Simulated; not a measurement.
# Cr2Te2, a composed functional: a self-consistent calculation at fixed positions

Program: an electronic-structure code (development build), plane waves with its own PAW datasets. The cell is a known structure type with other elements put in, at an estimated volume. It was generated, and needn't be a real material.

## Input

Lengths are in Å, energies in eV and positions fractional. Keys for the starting density, mixing and convergence are left out.

```yaml
crystal:
  lattice:
    - [3.797758, 0.0, 0.0]
    - [-1.898879, 3.288958, 0.0]
    - [0.0, 0.0, 5.647666]
  atoms:
    - { symbol: Cr, position: [0.0, 0.0, 0.0], spin: 3.0 }
    - { symbol: Cr, position: [0.0, 0.0, 0.5], spin: -3.0 }
    - { symbol: Te, position: [0.33333, 0.66667, 0.25] }
    - { symbol: Te, position: [0.66666, 0.33333, 0.75] }
kpoints:
  mp_grid: { grid: [6, 6, 3], shift: [0, 0, 0] }
magnetization:
  spin_polarized: true
scf:
  occupations: { method: cold, width: 0.19 }
hamiltonian:
  pseudopotentials: { kind: paw }
  xc:
    exchange: pbe
    correlation: pbe
    exx: { coeff: 0.494, omega: 0.148 }
basis:
  ecutwfc: 420
```

## Result

- Free energy: -20730.9067 eV per cell, -5182.7267 eV per atom (its zero depends on the PAW datasets)
- Energy extrapolated to zero smearing: -20730.9071 eV per cell
- Valence electrons: 60
- k-points at the start of the run: 17
- Spin: collinear
- Total spin moment of the cell: about 0.0 μB

Electrons near each atom are the smooth valence density's integral over a sphere (radii in Å: Cr 1.40, Te 1.40). The spheres may overlap, only waves up to 11 Å⁻¹ are summed, and the values aren't ionic charges. The spin moments are the program's own, from other spheres that don't overlap.

| Atom | Electrons | Spin moment, μB |
|---|---|---|
| Cr 1 | 13.57 | 3.44 |
| Cr 2 | 13.57 | -3.44 |
| Te 3 | 14.62 | 0.00 |
| Te 4 | 14.62 | 0.00 |

Long-wave Fourier components of the smooth valence density, as its integral over the cell times exp(-iG·r), in electrons:

| h k l | d, Å | Re | Im |
|---|---|---|---|
| 1 0 0 | 3.289 | 9.72 | 0.00 |
| 1 -1 0 | 3.289 | 9.73 | 0.00 |
| 0 1 0 | 3.289 | 9.72 | 0.00 |
| 1 0 1 | 2.842 | -15.5 | 0.00 |
| 1 0 -1 | 2.842 | 15.5 | 0.00 |
| 1 -1 1 | 2.842 | 15.6 | 0.00 |
| 1 -1 -1 | 2.842 | -15.6 | 0.00 |
| 0 1 1 | 2.842 | 15.5 | 0.00 |
| 0 1 -1 | 2.842 | -15.5 | 0.00 |
| 0 0 2 | 2.824 | 0.18 | 0.00 |
| 0 1 2 | 2.143 | 20.9 | 0.00 |
| 0 1 -2 | 2.143 | 20.9 | 0.00 |
| 1 0 2 | 2.143 | 20.9 | 0.00 |
| 1 0 -2 | 2.143 | 20.9 | 0.00 |

This state isn't known to be the ground state.
